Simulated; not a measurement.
# W4, a composed functional: a self-consistent calculation at fixed positions

Program: an electronic-structure code (development build), plane waves with its own PAW datasets. The cell matches entry 1527082 of the Crystallography Open Database, at 1.002 times its volume per atom.

## Input

Lengths are in Å, energies in eV and positions fractional. Keys for the starting density, mixing and convergence are left out.

```yaml
crystal:
  lattice:
    - [7.28927225, 0.0, 0.0]
    - [0.0, 7.5214083, 0.0]
    - [0.0, 0.0, 3.83724901]
  atoms:
    - { symbol: W, position: [0.25, 0.032, 0.062] }
    - { symbol: W, position: [0.25, 0.532, 0.938] }
    - { symbol: W, position: [0.75, 0.968, 0.938] }
    - { symbol: W, position: [0.75, 0.468, 0.062] }
kpoints:
  mp_grid: { grid: [3, 3, 5], shift: [0.5, 0.5, 0.0] }
magnetization:
  spin_polarized: false
scf:
  occupations: { method: fermi_dirac, width: 0.1352 }
  lower_state_search: "off"
hamiltonian:
  pseudopotentials: { kind: paw }
  xc: { exchange: r2scan, correlation: pbe }
basis:
  ecutwfc: 500
```

## Result

- Free energy: -41547.3914 eV per cell, -10386.8478 eV per atom (its zero depends on the PAW datasets)
- Energy extrapolated to zero smearing: -41547.0115 eV per cell
- Valence electrons: 56
- k-points at the start of the run: 12
- Spin: not polarised

Electrons near each atom are the smooth valence density's integral over a sphere (radii in Å: W 1.40). The spheres may overlap, only waves up to 11 Å⁻¹ are summed, and the values aren't ionic charges.

| Atom | Electrons |
|---|---|
| W 1 | 11.56 |
| W 2 | 11.56 |
| W 3 | 11.56 |
| W 4 | 11.56 |

Long-wave Fourier components of the smooth valence density, as its integral over the cell times exp(-iG·r), in electrons:

| h k l | d, Å | Re | Im |
|---|---|---|---|
| 0 0 1 | 3.837 | 33.3 | 0.00 |
| 0 2 0 | 3.761 | 32.5 | 0.00 |
| 2 0 0 | 3.645 | -34.3 | 0.00 |
| 0 1 1 | 3.418 | -2.40 | 0.00 |
| 0 1 -1 | 3.418 | 2.40 | 0.00 |
| 1 2 0 | 3.342 | -12.3 | 0.00 |
| 1 -2 0 | 3.342 | 12.3 | 0.00 |
| 1 1 1 | 3.095 | -10.8 | 0.00 |
| 1 1 -1 | 3.095 | 10.8 | 0.00 |
| 1 -1 1 | 3.095 | -10.8 | 0.00 |
| 1 -1 -1 | 3.095 | 10.8 | 0.00 |
| 0 2 1 | 2.686 | 21.5 | 0.00 |
| 0 2 -1 | 2.686 | 21.5 | 0.00 |
| 2 0 1 | 2.643 | -22.8 | 0.00 |

This state isn't known to be the ground state.
